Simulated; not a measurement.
# ErSi6, PBE: a self-consistent calculation at fixed positions

Program: an electronic-structure code (development build), plane waves with its own PAW datasets. The cell is a known structure type with other elements put in, at an estimated volume. It was generated, and needn't be a real material.

## Input

Lengths are in Å, energies in eV and positions fractional. Keys for the starting density, mixing and convergence are left out.

```yaml
crystal:
  lattice:
    - [4.98421398, 0.0, 0.0]
    - [0.0, 4.98421398, 0.0]
    - [0.0, 0.0, 4.98421398]
  atoms:
    - { symbol: Er, position: [0.0, 0.0, 0.0] }
    - { symbol: Si, position: [0.2043, 0.5, 0.5] }
    - { symbol: Si, position: [0.5, 0.2043, 0.5] }
    - { symbol: Si, position: [0.7957, 0.5, 0.5] }
    - { symbol: Si, position: [0.5, 0.7957, 0.5] }
    - { symbol: Si, position: [0.5, 0.5, 0.2043] }
    - { symbol: Si, position: [0.5, 0.5, 0.7957] }
kpoints:
  mp_grid: { grid: [4, 4, 4], shift: [0.5, 0.5, 0.5] }
magnetization:
  spin_polarized: true
scf:
  occupations: { method: fermi_dirac }
hamiltonian:
  pseudopotentials: { kind: paw }
  xc: pbe
basis:
  ecutwfc: 420
```

## Result

- Free energy: -15889.2312 eV per cell, -2269.8902 eV per atom (its zero depends on the PAW datasets)
- Energy extrapolated to zero smearing: -15889.1106 eV per cell
- Valence electrons: 46
- k-points at the start of the run: 32 (the crystal's symmetry wasn't imposed)
- Spin: collinear
- Total spin moment of the cell: about 2.5 μB

Electrons near each atom are the smooth valence density's integral over a sphere (radii in Å: Er 1.40, Si 1.40). The spheres may overlap, only waves up to 11 Å⁻¹ are summed, and the values aren't ionic charges. The spin moments are the program's own, from other spheres that don't overlap.

| Atom | Electrons | Spin moment, μB |
|---|---|---|
| Er 1 | 19.77 | 2.39 |
| Si 2 | 4.84 | 0.00 |
| Si 3 | 4.84 | 0.00 |
| Si 4 | 4.84 | 0.00 |
| Si 5 | 4.84 | 0.00 |
| Si 6 | 4.84 | 0.00 |
| Si 7 | 4.84 | 0.00 |

Long-wave Fourier components of the smooth valence density, as its integral over the cell times exp(-iG·r), in electrons:

| h k l | d, Å | Re | Im |
|---|---|---|---|
| 0 0 1 | 4.984 | 9.40 | 0.00 |
| 0 1 0 | 4.984 | 9.40 | 0.00 |
| 1 0 0 | 4.984 | 9.40 | 0.00 |
| 0 1 1 | 3.524 | 17.3 | 0.00 |
| 0 1 -1 | 3.524 | 17.3 | 0.00 |
| 1 0 1 | 3.524 | 17.3 | 0.00 |
| 1 0 -1 | 3.524 | 17.3 | 0.00 |
| 1 1 0 | 3.524 | 17.3 | 0.00 |
| 1 -1 0 | 3.524 | 17.3 | 0.00 |
| 1 1 1 | 2.878 | 15.6 | 0.00 |
| 1 1 -1 | 2.878 | 15.6 | 0.00 |
| 1 -1 1 | 2.878 | 15.6 | 0.00 |
| 1 -1 -1 | 2.878 | 15.6 | 0.00 |
| 0 0 2 | 2.492 | 14.3 | 0.00 |

This state isn't known to be the ground state. An open f shell has many self-consistent states, and a run often ends in a higher one.
